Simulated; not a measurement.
# NiBr2, r2SCAN: a self-consistent calculation at fixed positions

Program: an electronic-structure code (development build), plane waves with its own PAW datasets. The cell matches entry 1010054 of the Crystallography Open Database, at 0.995 times its volume per atom.

## Input

Lengths are in Å, energies in eV and positions fractional. Keys for the starting density, mixing and convergence are left out.

```yaml
crystal:
  lattice:
    - [1.8540651, 1.07044686, 6.08871984]
    - [-1.8540651, 1.07044686, 6.08871984]
    - [0.0, -2.14089371, 6.08871984]
  atoms:
    - { symbol: Ni, position: [0.0, 0.0, 0.0] }
    - { symbol: Br, position: [0.255, 0.255, 0.255] }
    - { symbol: Br, position: [0.745, 0.745, 0.745] }
kpoints:
  mp_grid: { grid: [6, 6, 6], shift: [0.5, 0.5, 0.5] }
magnetization:
  spin_polarized: false
scf:
  occupations: { method: fermi_dirac, width: 0.1377 }
  lower_state_search: "off"
hamiltonian:
  pseudopotentials: { kind: paw }
  xc: r2scan
basis:
  ecutwfc: 500
```

## Result

- Free energy: -11432.0223 eV per cell, -3810.6741 eV per atom (its zero depends on the PAW datasets)
- Energy extrapolated to zero smearing: -11431.8655 eV per cell
- Valence electrons: 32
- k-points at the start of the run: 28
- Spin: not polarised

Electrons near each atom are the smooth valence density's integral over a sphere (radii in Å: Ni 1.38, Br 1.40). The spheres may overlap, only waves up to 11 Å⁻¹ are summed, and the values aren't ionic charges.

| Atom | Electrons |
|---|---|
| Ni 1 | 17.28 |
| Br 2 | 6.09 |
| Br 3 | 6.09 |

Long-wave Fourier components of the smooth valence density, as its integral over the cell times exp(-iG·r), in electrons:

| h k l | d, Å | Re | Im |
|---|---|---|---|
| 1 1 1 | 6.089 | 17.6 | 0.00 |
| 1 0 0 | 3.163 | 13.7 | 0.00 |
| 0 1 0 | 3.163 | 13.7 | 0.00 |
| 0 0 1 | 3.163 | 13.7 | 0.00 |
| 2 2 2 | 3.044 | 7.96 | 0.00 |
| 1 0 1 | 3.030 | 7.83 | 0.00 |
| 0 1 1 | 3.030 | 7.83 | 0.00 |
| 1 1 0 | 3.030 | 7.83 | 0.00 |
| 2 1 1 | 2.627 | 16.9 | 0.00 |
| 1 2 1 | 2.627 | 16.9 | 0.00 |
| 1 1 2 | 2.627 | 16.9 | 0.00 |
| 2 1 2 | 2.412 | 11.5 | 0.00 |
| 1 2 2 | 2.412 | 11.5 | 0.00 |
| 2 2 1 | 2.412 | 11.5 | 0.00 |

This state isn't known to be the ground state.
